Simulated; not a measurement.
# Au2CdSr2, a composed functional: a self-consistent calculation at fixed positions

Program: an electronic-structure code (development build), plane waves with its own PAW datasets. The cell is a known structure type with other elements put in, at an estimated volume. It was generated, and needn't be a real material.

## Input

Lengths are in Å, energies in eV and positions fractional. Keys for the starting density, mixing and convergence are left out.

```yaml
crystal:
  lattice:
    - [-2.322578, 3.023233, 4.679895]
    - [4.645156, 0.0, 0.0]
    - [2.322578, 3.023233, -4.679895]
  atoms:
    - { symbol: Au, position: [0.73034, 0.5, 0.73034] }
    - { symbol: Au, position: [0.26966, 0.5, 0.26966] }
    - { symbol: Cd, position: [0.0, 0.0, 0.0] }
    - { symbol: Sr, position: [0.69995, 0.19995, 0.30005] }
    - { symbol: Sr, position: [0.30005, 0.80005, 0.69995] }
kpoints:
  mp_grid: { grid: [2, 3, 2], shift: [0, 0, 0] }
magnetization:
  spin_polarized: false
scf:
  occupations: { method: fermi_dirac }
hamiltonian:
  pseudopotentials: { kind: paw }
  xc:
    exchange: pbe
    correlation: pbe
    exx: { coeff: 0.398, omega: 0.306 }
basis:
  ecutwfc: 420
```

## Result

The hybrid ran on the mesh above. Its free energy and density were then corrected to a 4×4×4 mesh, by adding the change that a PBE run showed between the two meshes.

- Free energy: -41667.7530 eV per cell, -8333.5506 eV per atom (its zero depends on the PAW datasets)
- Valence electrons: 78
- k-points at the start of the run: 6
- Spin: not polarised

Electrons near each atom are the smooth valence density's integral over a sphere (radii in Å: Au 1.40, Cd 1.40, Sr 1.40). The spheres may overlap, only waves up to 11 Å⁻¹ are summed, and the values aren't ionic charges.

| Atom | Electrons |
|---|---|
| Au 1 | 17.93 |
| Au 2 | 17.93 |
| Cd 3 | 18.81 |
| Sr 4 | 8.03 |
| Sr 5 | 8.03 |

Long-wave Fourier components of the smooth valence density, as its integral over the cell times exp(-iG·r), in electrons:

| h k l | d, Å | Re | Im |
|---|---|---|---|
| 0 0 1 | 5.079 | 8.76 | 0.00 |
| 1 0 0 | 5.079 | 8.76 | 0.00 |
| 1 0 -1 | 4.680 | 36.8 | 0.00 |
| 0 1 0 | 4.161 | -9.48 | 0.00 |
| 1 -1 -1 | 4.161 | -9.51 | 0.00 |
| 0 1 1 | 3.684 | 7.18 | 0.00 |
| 1 -1 0 | 3.684 | 7.18 | 0.00 |
| 1 0 1 | 3.023 | -0.04 | 0.00 |
| 0 1 -1 | 2.894 | 23.1 | 0.00 |
| 1 -1 -2 | 2.894 | 23.1 | 0.00 |
| 1 1 0 | 2.894 | 23.1 | 0.00 |
| 2 -1 -1 | 2.894 | 23.1 | 0.00 |
| 1 0 -2 | 2.773 | 16.8 | 0.00 |
| 2 0 -1 | 2.773 | 16.8 | 0.00 |

This state isn't known to be the ground state.
